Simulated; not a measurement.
# Cd2Cr2O8, r2SCAN: a self-consistent calculation at fixed positions

Program: an electronic-structure code (development build), plane waves with its own PAW datasets. The cell matches entry 1008084 of the Crystallography Open Database, at 0.975 times its volume per atom.

## Input

Lengths are in Å, energies in eV and positions fractional. Keys for the starting density, mixing and convergence are left out.

```yaml
crystal:
  lattice:
    - [2.81523453, 4.32498957, 0.0]
    - [2.81523453, -4.32498957, 0.0]
    - [0.0, 0.0, -6.86802196]
  atoms:
    - { symbol: Cd, position: [0.0, 0.0, 0.0] }
    - { symbol: Cd, position: [0.0, 0.0, 0.5] }
    - { symbol: Cr, position: [0.355, 0.645, 0.75] }
    - { symbol: Cr, position: [0.645, 0.355, 0.25] }
    - { symbol: O, position: [0.24, 0.76, 0.97] }
    - { symbol: O, position: [0.76, 0.24, 0.47] }
    - { symbol: O, position: [0.76, 0.24, 0.03] }
    - { symbol: O, position: [0.24, 0.76, 0.53] }
    - { symbol: O, position: [0.24, 0.28, 0.75] }
    - { symbol: O, position: [0.76, 0.72, 0.25] }
    - { symbol: O, position: [0.28, 0.24, 0.25] }
    - { symbol: O, position: [0.72, 0.76, 0.75] }
kpoints:
  mp_grid: { grid: [4, 4, 3], shift: [0.0, 0.0, 0.5] }
magnetization:
  spin_polarized: false
scf:
  occupations: { method: cold, width: 0.0268 }
  lower_state_search: "off"
hamiltonian:
  pseudopotentials: { kind: paw }
  xc: r2scan
basis:
  ecutwfc: 500
```

## Result

- Free energy: -27847.0132 eV per cell, -2320.5844 eV per atom (its zero depends on the PAW datasets)
- Energy extrapolated to zero smearing: -27847.0132 eV per cell
- Valence electrons: 116
- k-points at the start of the run: 14
- Spin: not polarised

Electrons near each atom are the smooth valence density's integral over a sphere (radii in Å: Cd 1.40, Cr 1.40, O 0.95). The spheres may overlap, only waves up to 11 Å⁻¹ are summed, and the values aren't ionic charges.

| Atom | Electrons |
|---|---|
| Cd 1 | 18.87 |
| Cd 2 | 18.87 |
| Cr 3 | 15.08 |
| Cr 4 | 15.08 |
| O 5 | 5.58 |
| O 6 | 5.58 |
| O 7 | 5.58 |
| O 8 | 5.58 |
| O 9 | 5.66 |
| O 10 | 5.66 |
| O 11 | 5.66 |
| O 12 | 5.66 |

Long-wave Fourier components of the smooth valence density, as its integral over the cell times exp(-iG·r), in electrons:

| h k l | d, Å | Re | Im |
|---|---|---|---|
| 0 1 0 | 4.719 | 19.2 | 0.00 |
| 1 0 0 | 4.719 | 19.2 | 0.00 |
| 1 -1 0 | 4.325 | 26.1 | 0.00 |
| 1 0 1 | 3.889 | 20.4 | 0.00 |
| 1 0 -1 | 3.889 | -20.4 | 0.00 |
| 0 1 1 | 3.889 | -20.4 | 0.00 |
| 0 1 -1 | 3.889 | 20.4 | 0.00 |
| 1 -1 1 | 3.660 | -24.1 | 0.00 |
| 1 -1 -1 | 3.660 | 24.1 | 0.00 |
| 0 0 2 | 3.434 | 7.97 | 0.00 |
| 1 1 0 | 2.815 | 43.2 | 0.00 |
| 0 1 2 | 2.777 | 38.2 | 0.00 |
| 0 1 -2 | 2.777 | 38.2 | 0.00 |
| 1 0 2 | 2.777 | 38.2 | 0.00 |

This state isn't known to be the ground state.
